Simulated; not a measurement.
# SrCoO3, PBE with spin-orbit coupling: a self-consistent calculation at fixed positions

Program: an electronic-structure code (development build), plane waves with its own PAW datasets. The cell is strained, with displaced atoms. It was generated, and needn't be a real material.

## Input

Lengths are in Å, energies in eV and positions fractional. Keys for the starting density, mixing and convergence are left out.

```yaml
crystal:
  lattice:
    - [3.937318, -0.039228, -0.066967]
    - [-0.039228, 3.71403, -0.107962]
    - [-0.066967, -0.107962, 3.663142]
  atoms:
    - { symbol: Sr, position: [0.020967, 0.00255, 0.999035] }
    - { symbol: Co, position: [0.510014, 0.509658, 0.485058], spin: 3, spin_axis: [0.99981, -0.00996, -0.017] }
    - { symbol: O, position: [0.483281, 0.501206, 0.99606] }
    - { symbol: O, position: [0.028692, 0.515207, 0.50369] }
    - { symbol: O, position: [0.52961, 0.971233, 0.492624] }
kpoints:
  mp_grid: { grid: [5, 5, 5], shift: [0.0, 0.0, 0.5] }
magnetization:
  noncollinear: true
  spin_orbit: true
scf:
  occupations: { method: fermi_dirac, width: 0.1081 }
hamiltonian:
  pseudopotentials: { kind: paw_fr }
  xc: pbe
basis:
  ecutwfc: 420
```

## Result

- Free energy: -10374.2004 eV per cell, -2074.8401 eV per atom (its zero depends on the PAW datasets)
- Energy extrapolated to zero smearing: -10374.1350 eV per cell
- Valence electrons: 45
- k-points at the start of the run: 125
- Spin: spinor wavefunctions
- Total spin moment of the cell: about (1.6, 0.1, -1.4) μB

Electrons near each atom are the smooth valence density's integral over a sphere (radii in Å: Sr 1.40, Co 1.39, O 0.95). The spheres may overlap, only waves up to 11 Å⁻¹ are summed, and the values aren't ionic charges. The spin moments are the program's own, under a smooth weight round each atom that overlaps its neighbours', so an atom can show some of a neighbour's spin and they needn't add up to the total.

| Atom | Electrons | Spin moment (x, y, z), μB |
|---|---|---|
| Sr 1 | 8.17 | 0.01, 0.00, -0.01 |
| Co 2 | 18.24 | 1.20, 0.07, -1.00 |
| O 3 | 5.71 | 0.32, 0.02, -0.26 |
| O 4 | 5.66 | 0.14, 0.01, -0.12 |
| O 5 | 5.73 | 0.31, 0.02, -0.26 |

Long-wave Fourier components of the smooth valence density, as the integral over the cell of the density times exp(-iG·r), in electrons:

| h k l | d, Å | Re | Im |
|---|---|---|---|
| 1 0 0 | 3.935 | -12.7 | -0.46 |
| 0 1 0 | 3.709 | -12.7 | 2.14 |
| 0 0 1 | 3.657 | -12.6 | -1.22 |
| 1 -1 0 | 2.729 | 11.9 | 1.85 |
| 1 0 -1 | 2.728 | 11.4 | -3.06 |
| 0 1 -1 | 2.684 | 11.4 | -2.63 |
| 1 1 0 | 2.670 | 11.4 | -0.46 |
| 1 0 1 | 2.631 | 11.4 | -0.40 |
| 0 1 1 | 2.530 | 11.0 | -1.09 |
| 1 1 -1 | 2.228 | 3.07 | 1.02 |
| 1 -1 1 | 2.207 | 2.68 | -2.27 |
| 1 -1 -1 | 2.168 | 2.42 | -0.63 |
| 1 1 1 | 2.090 | 2.11 | -0.49 |
| 2 0 0 | 1.967 | 19.8 | -3.25 |

This state isn't known to be the ground state.
